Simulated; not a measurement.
# K2CdSe2Co6, PBEsol: a self-consistent calculation at fixed positions

Program: an electronic-structure code (development build), plane waves with its own PAW datasets. The cell is disordered. It was generated, and needn't be a real material.

## Input

Lengths are in Å, energies in eV and positions fractional. Keys for the starting density, mixing and convergence are left out.

```yaml
crystal:
  lattice:
    - [6.410862, 0.5761, -0.773818]
    - [0.197949, 6.078324, -0.276721]
    - [1.13126, -0.463935, 5.40167]
  atoms:
    - { symbol: K, position: [0.132947, 0.780216, 0.894694] }
    - { symbol: K, position: [0.720481, 0.067822, 0.669327] }
    - { symbol: Cd, position: [0.981722, 0.405183, 0.470638] }
    - { symbol: Se, position: [0.678448, 0.574392, 0.872585] }
    - { symbol: Se, position: [0.799551, 0.713935, 0.255962] }
    - { symbol: Co, position: [0.641812, 0.292855, 0.218499] }
    - { symbol: Co, position: [0.200066, 0.992271, 0.438203] }
    - { symbol: Co, position: [0.312881, 0.581268, 0.329987] }
    - { symbol: Co, position: [0.298449, 0.311074, 0.713694] }
    - { symbol: Co, position: [0.999282, 0.26992, 0.005339] }
    - { symbol: Co, position: [0.501025, 0.93468, 0.109465] }
kpoints:
  mp_grid: { grid: [3, 3, 4], shift: [0.5, 0.0, 0.5] }
magnetization:
  spin_polarized: false
scf:
  occupations: { method: gaussian, width: 0.0188 }
  lower_state_search: "off"
hamiltonian:
  pseudopotentials: { kind: paw }
  xc: pbesol
basis:
  ecutwfc: 420
```

## Result

- Free energy: -52609.2932 eV per cell, -4782.6630 eV per atom (its zero depends on the PAW datasets)
- Energy extrapolated to zero smearing: -52609.2893 eV per cell
- Valence electrons: 172
- k-points at the start of the run: 18
- Spin: not polarised

Electrons near each atom are the smooth valence density's integral over a sphere (radii in Å: K 1.40, Cd 1.40, Se 1.40, Co 1.39). The spheres may overlap, only waves up to 11 Å⁻¹ are summed, and the values aren't ionic charges.

| Atom | Electrons |
|---|---|
| K 1 | 7.98 |
| K 2 | 8.01 |
| Cd 3 | 18.97 |
| Se 4 | 15.00 |
| Se 5 | 15.05 |
| Co 6 | 16.31 |
| Co 7 | 16.27 |
| Co 8 | 16.18 |
| Co 9 | 16.26 |
| Co 10 | 16.29 |
| Co 11 | 16.39 |

Long-wave Fourier components of the smooth valence density, as its integral over the cell times exp(-iG·r), in electrons:

| h k l | d, Å | Re | Im |
|---|---|---|---|
| 1 0 0 | 6.402 | 3.99 | -1.52 |
| 0 1 0 | 5.986 | -18.1 | -15.9 |
| 0 0 1 | 5.473 | -0.64 | -26.0 |
| 1 1 0 | 4.706 | -15.2 | -23.0 |
| 1 0 1 | 4.370 | -5.45 | 31.0 |
| 0 1 -1 | 4.335 | -9.31 | 6.54 |
| 1 -1 0 | 4.101 | -7.46 | 3.17 |
| 1 0 -1 | 3.978 | -23.5 | 16.0 |
| 0 1 1 | 3.796 | 18.4 | 3.09 |
| 1 1 -1 | 3.631 | 1.91 | -2.35 |
| 1 -1 1 | 3.550 | -2.51 | 26.2 |
| 1 1 1 | 3.509 | -4.65 | -17.4 |
| 2 0 0 | 3.201 | -15.1 | -10.1 |
| 1 -1 -1 | 3.066 | 1.11 | -18.0 |

This state isn't known to be the ground state.
